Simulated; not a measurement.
# YB6, r2SCAN: a self-consistent calculation at fixed positions

Program: an electronic-structure code (development build), plane waves with its own PAW datasets. The cell is strained, with displaced atoms. It was generated, and needn't be a real material.

## Input

Lengths are in Å, energies in eV and positions fractional. Keys for the starting density, mixing and convergence are left out.

```yaml
crystal:
  lattice:
    - [4.128511, 0.035682, -0.026651]
    - [0.035682, 4.180716, 0.009488]
    - [-0.026651, 0.009488, 4.130704]
  atoms:
    - { symbol: "Y", position: [0.992401, 0.973625, 0.98638] }
    - { symbol: B, position: [0.221394, 0.475316, 0.485867] }
    - { symbol: B, position: [0.515411, 0.246376, 0.523991] }
    - { symbol: B, position: [0.778237, 0.508388, 0.495381] }
    - { symbol: B, position: [0.518432, 0.80655, 0.515571] }
    - { symbol: B, position: [0.502196, 0.514522, 0.219089] }
    - { symbol: B, position: [0.483173, 0.495832, 0.835394] }
kpoints:
  mp_grid: { grid: [4, 4, 4], shift: [0.0, 0.0, 0.0] }
magnetization:
  spin_polarized: false
scf:
  occupations: { method: methfessel_paxton, width: 0.0135 }
  lower_state_search: "off"
hamiltonian:
  pseudopotentials: { kind: paw }
  xc: r2scan
basis:
  ecutwfc: 500
```

## Result

- Free energy: -4800.4535 eV per cell, -685.7791 eV per atom (its zero depends on the PAW datasets)
- Energy extrapolated to zero smearing: -4800.4535 eV per cell
- Valence electrons: 29
- k-points at the start of the run: 36
- Spin: not polarised

Electrons near each atom are the smooth valence density's integral over a sphere (radii in Å: Y 1.40, B 1.15). The spheres may overlap, only waves up to 11 Å⁻¹ are summed, and the values aren't ionic charges.

| Atom | Electrons |
|---|---|
| Y 1 | 8.68 |
| B 2 | 3.68 |
| B 3 | 4.00 |
| B 4 | 3.83 |
| B 5 | 3.43 |
| B 6 | 4.01 |
| B 7 | 3.56 |

Long-wave Fourier components of the smooth valence density, as its integral over the cell times exp(-iG·r), in electrons:

| h k l | d, Å | Re | Im |
|---|---|---|---|
| 0 1 0 | 4.180 | -0.52 | 0.97 |
| 0 0 1 | 4.130 | 0.22 | 0.62 |
| 1 0 0 | 4.128 | -0.45 | 0.60 |
| 1 1 0 | 2.963 | 6.47 | 1.29 |
| 0 1 1 | 2.945 | 6.39 | 2.03 |
| 1 0 -1 | 2.939 | 6.29 | -0.43 |
| 0 1 -1 | 2.931 | 6.04 | 0.25 |
| 1 -1 0 | 2.912 | 6.98 | -0.45 |
| 1 0 1 | 2.901 | 6.14 | 0.12 |
| 1 1 -1 | 2.414 | 5.73 | 0.60 |
| 1 1 1 | 2.401 | 5.04 | 0.91 |
| 1 -1 -1 | 2.394 | 4.77 | -0.45 |
| 1 -1 1 | 2.366 | 4.97 | -0.18 |
| 0 2 0 | 2.090 | 4.31 | 1.50 |

This state isn't known to be the ground state.
